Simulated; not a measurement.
# Cl2B2N2H10, a composed functional: a self-consistent calculation at fixed positions

Program: an electronic-structure code (development build), plane waves with its own PAW datasets. The cell is strained, with displaced atoms. It was generated, and needn't be a real material.

## Input

Lengths are in Å, energies in eV and positions fractional. Keys for the starting density, mixing and convergence are left out.

```yaml
crystal:
  lattice:
    - [3.366147, 2.82798, 0.085535]
    - [3.4769, -2.953315, -0.020057]
    - [-0.080995, -0.147814, -8.605136]
  atoms:
    - { symbol: Cl, position: [0.652068, 0.326746, 0.154561] }
    - { symbol: Cl, position: [0.344817, 0.650411, 0.657082] }
    - { symbol: B, position: [0.856262, 0.152087, 0.975862] }
    - { symbol: B, position: [0.131206, 0.857102, 0.462317] }
    - { symbol: "N", position: [0.115923, 0.891385, 0.04477] }
    - { symbol: "N", position: [0.89171, 0.102998, 0.551125] }
    - { symbol: H, position: [0.966559, 0.296459, 0.910821] }
    - { symbol: H, position: [0.028839, 0.698769, 0.408393] }
    - { symbol: H, position: [0.676225, 0.024345, 0.904569] }
    - { symbol: H, position: [0.313599, 0.965012, 0.406377] }
    - { symbol: H, position: [0.223964, 0.801727, 0.953662] }
    - { symbol: H, position: [0.77705, 0.213837, 0.447685] }
    - { symbol: H, position: [0.01447, 0.742685, 0.116407] }
    - { symbol: H, position: [0.001441, 0.254128, 0.618215] }
    - { symbol: H, position: [0.250642, 0.002089, 0.115919] }
    - { symbol: H, position: [0.75281, 0.983516, 0.608117] }
kpoints:
  mp_grid: { grid: [4, 4, 2], shift: [0.5, 0.0, 0.0] }
magnetization:
  spin_polarized: false
scf:
  occupations: { method: fermi_dirac }
  lower_state_search: "off"
hamiltonian:
  pseudopotentials: { kind: paw }
  xc: { exchange: b88, correlation: lda }
basis:
  ecutwfc: 420
```

## Result

- Free energy: -3478.6869 eV per cell, -217.4179 eV per atom (its zero depends on the PAW datasets)
- Energy extrapolated to zero smearing: -3478.6869 eV per cell
- Valence electrons: 40
- k-points at the start of the run: 16
- Spin: not polarised

Electrons near each atom are the smooth valence density's integral over a sphere (radii in Å: Cl 1.28, B 1.15, N 1.02, H 0.66). The spheres may overlap, only waves up to 11 Å⁻¹ are summed, and the values aren't ionic charges.

| Atom | Electrons |
|---|---|
| Cl 1 | 6.33 |
| Cl 2 | 6.28 |
| B 3 | 3.75 |
| B 4 | 3.72 |
| N 5 | 5.58 |
| N 6 | 5.49 |
| H 7 | 0.95 |
| H 8 | 0.98 |
| H 9 | 0.82 |
| H 10 | 0.88 |
| H 11 | 1.01 |
| H 12 | 0.84 |
| H 13 | 0.85 |
| H 14 | 0.86 |
| H 15 | 0.94 |
| H 16 | 0.95 |

Long-wave Fourier components of the smooth valence density, as its integral over the cell times exp(-iG·r), in electrons:

| h k l | d, Å | Re | Im |
|---|---|---|---|
| 0 0 1 | 8.600 | 0.18 | 0.00 |
| 0 1 0 | 4.497 | 6.62 | -0.24 |
| 1 0 0 | 4.332 | 5.75 | -0.18 |
| 0 0 2 | 4.300 | 9.57 | -11.3 |
| 0 1 1 | 4.010 | -2.86 | -2.72 |
| 0 1 -1 | 3.961 | 3.35 | -1.74 |
| 1 0 -1 | 3.932 | -3.05 | 1.42 |
| 1 0 1 | 3.809 | 2.39 | 1.36 |
| 1 1 0 | 3.419 | 19.6 | 0.57 |
| 1 1 -1 | 3.199 | -0.18 | -0.41 |
| 1 1 1 | 3.156 | 0.39 | -0.45 |
| 0 1 2 | 3.131 | 7.97 | 1.41 |
| 1 0 -2 | 3.114 | 8.31 | -1.46 |
| 0 1 -2 | 3.085 | 8.83 | -1.19 |

This state isn't known to be the ground state.
